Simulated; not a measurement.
# Cr4Ga8, RPBE: a self-consistent calculation at fixed positions

Program: an electronic-structure code (development build), plane waves with its own PAW datasets. The cell is a known structure type with other elements put in, at an estimated volume. It was generated, and needn't be a real material.

## Input

Lengths are in Å, energies in eV and positions fractional. Keys for the starting density, mixing and convergence are left out.

```yaml
crystal:
  lattice:
    - [5.169246, 0.0, 0.0]
    - [0.0, 2.876741, 0.0]
    - [0.0, 0.0, 11.577729]
  atoms:
    - { symbol: Cr, position: [0.5414, 0.0, 0.9851] }
    - { symbol: Cr, position: [0.4586, 0.5, 0.4851] }
    - { symbol: Cr, position: [0.9005, 0.5, 0.0] }
    - { symbol: Cr, position: [0.0995, 0.0, 0.5] }
    - { symbol: Ga, position: [0.2941, 0.5, 0.0965] }
    - { symbol: Ga, position: [0.7059, 0.0, 0.5965] }
    - { symbol: Ga, position: [0.3559, 0.0, 0.3449] }
    - { symbol: Ga, position: [0.6441, 0.5, 0.8449] }
    - { symbol: Ga, position: [0.8517, 0.5, 0.3893] }
    - { symbol: Ga, position: [0.1483, 0.0, 0.8893] }
    - { symbol: Ga, position: [0.8002, 0.0, 0.14] }
    - { symbol: Ga, position: [0.1998, 0.5, 0.64] }
kpoints:
  mp_grid: { grid: [4, 6, 2], shift: [0.5, 0.5, 0.0] }
magnetization:
  spin_polarized: false
scf:
  occupations: { method: fermi_dirac, width: 0.0324 }
  lower_state_search: "off"
hamiltonian:
  pseudopotentials: { kind: paw }
  xc: rpbe
basis:
  ecutwfc: 420
```

## Result

- Free energy: -43826.1861 eV per cell, -3652.1822 eV per atom (its zero depends on the PAW datasets)
- Energy extrapolated to zero smearing: -43826.1641 eV per cell
- Valence electrons: 160
- k-points at the start of the run: 12
- Spin: not polarised

Electrons near each atom are the smooth valence density's integral over a sphere (radii in Å: Cr 1.40, Ga 1.40). The spheres may overlap, only waves up to 11 Å⁻¹ are summed, and the values aren't ionic charges.

| Atom | Electrons |
|---|---|
| Cr 1 | 14.55 |
| Cr 2 | 14.55 |
| Cr 3 | 14.56 |
| Cr 4 | 14.56 |
| Ga 5 | 12.38 |
| Ga 6 | 12.38 |
| Ga 7 | 12.52 |
| Ga 8 | 12.52 |
| Ga 9 | 12.39 |
| Ga 10 | 12.39 |
| Ga 11 | 12.51 |
| Ga 12 | 12.51 |

Long-wave Fourier components of the smooth valence density, as its integral over the cell times exp(-iG·r), in electrons:

| h k l | d, Å | Re | Im |
|---|---|---|---|
| 0 0 2 | 5.789 | 48.9 | 4.53 |
| 1 0 0 | 5.169 | -3.44 | 0.00 |
| 1 0 1 | 4.720 | 0.48 | 12.1 |
| 1 0 -1 | 4.720 | -0.48 | 12.1 |
| 1 0 2 | 3.856 | 0.66 | -4.71 |
| 1 0 -2 | 3.856 | 0.66 | 4.71 |
| 1 0 3 | 3.092 | -0.39 | -1.68 |
| 1 0 -3 | 3.092 | 0.39 | -1.68 |
| 0 0 4 | 2.894 | -24.0 | -4.34 |
| 0 1 1 | 2.792 | 0.30 | -5.00 |
| 0 1 -1 | 2.792 | 0.30 | 5.00 |
| 2 0 0 | 2.585 | -16.1 | 0.00 |
| 1 0 4 | 2.526 | -4.61 | 9.31 |
| 1 0 -4 | 2.526 | -4.61 | -9.31 |

This state isn't known to be the ground state.
